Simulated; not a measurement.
# SeTi8, r2SCAN: a self-consistent calculation at fixed positions

Program: an electronic-structure code (development build), plane waves with its own PAW datasets. The cell is a known structure type with other elements put in, then strained and with its atoms displaced. It was generated, and needn't be a real material.

## Input

Lengths are in Å, energies in eV and positions fractional. Keys for the starting density, mixing and convergence are left out.

```yaml
crystal:
  lattice:
    - [7.681133, -0.030116, 0.014222]
    - [-3.866648, 6.551933, 0.046742]
    - [0.005826, 0.025475, 3.111548]
  atoms:
    - { symbol: Se, position: [0.018442, 0.003332, 0.530034] }
    - { symbol: Ti, position: [0.631367, 0.002061, 0.502015] }
    - { symbol: Ti, position: [0.368414, 0.36712, 0.504157] }
    - { symbol: Ti, position: [0.009532, 0.60987, 0.522594] }
    - { symbol: Ti, position: [0.320004, 0.662575, 0.977271] }
    - { symbol: Ti, position: [0.670863, 0.347296, 0.981238] }
    - { symbol: Ti, position: [0.282802, 0.999313, 0.995671] }
    - { symbol: Ti, position: [0.729535, 0.736795, 0.959139] }
    - { symbol: Ti, position: [0.995479, 0.268944, 0.017999] }
kpoints:
  mp_grid: { grid: [3, 3, 6], shift: [0.0, 0.0, 0.0] }
magnetization:
  spin_polarized: false
scf:
  occupations: { method: fermi_dirac }
  lower_state_search: "off"
hamiltonian:
  pseudopotentials: { kind: paw }
  xc: r2scan
basis:
  ecutwfc: 500
```

## Result

- Free energy: -25515.0006 eV per cell, -2835.0001 eV per atom (its zero depends on the PAW datasets)
- Energy extrapolated to zero smearing: -25514.8304 eV per cell
- Valence electrons: 112
- k-points at the start of the run: 28
- Spin: not polarised

Electrons near each atom are the smooth valence density's integral over a sphere (radii in Å: Se 1.40, Ti 1.40). The spheres may overlap, only waves up to 11 Å⁻¹ are summed, and the values aren't ionic charges.

| Atom | Electrons |
|---|---|
| Se 1 | 15.50 |
| Ti 2 | 10.80 |
| Ti 3 | 10.82 |
| Ti 4 | 10.88 |
| Ti 5 | 10.96 |
| Ti 6 | 10.91 |
| Ti 7 | 10.96 |
| Ti 8 | 10.88 |
| Ti 9 | 10.95 |

Long-wave Fourier components of the smooth valence density, as its integral over the cell times exp(-iG·r), in electrons:

| h k l | d, Å | Re | Im |
|---|---|---|---|
| 1 -1 0 | 6.646 | 5.41 | -0.03 |
| 1 0 0 | 6.599 | 8.09 | -2.17 |
| 0 1 0 | 6.536 | 6.60 | -1.11 |
| 2 -1 0 | 3.841 | 4.55 | -0.14 |
| 1 -2 0 | 3.803 | 9.36 | 2.33 |
| 1 1 0 | 3.777 | 5.49 | 0.31 |
| 2 -2 0 | 3.323 | 6.55 | -1.99 |
| 2 0 0 | 3.300 | 1.55 | -2.54 |
| 0 2 0 | 3.268 | 6.32 | 0.42 |
| 0 0 1 | 3.111 | 4.11 | 6.71 |
| 0 1 1 | 2.827 | -12.4 | 1.49 |
| 1 0 1 | 2.827 | -10.2 | 2.38 |
| 1 -1 -1 | 2.823 | -10.9 | -2.25 |
| 1 -1 1 | 2.812 | -7.96 | 2.21 |

This state isn't known to be the ground state.
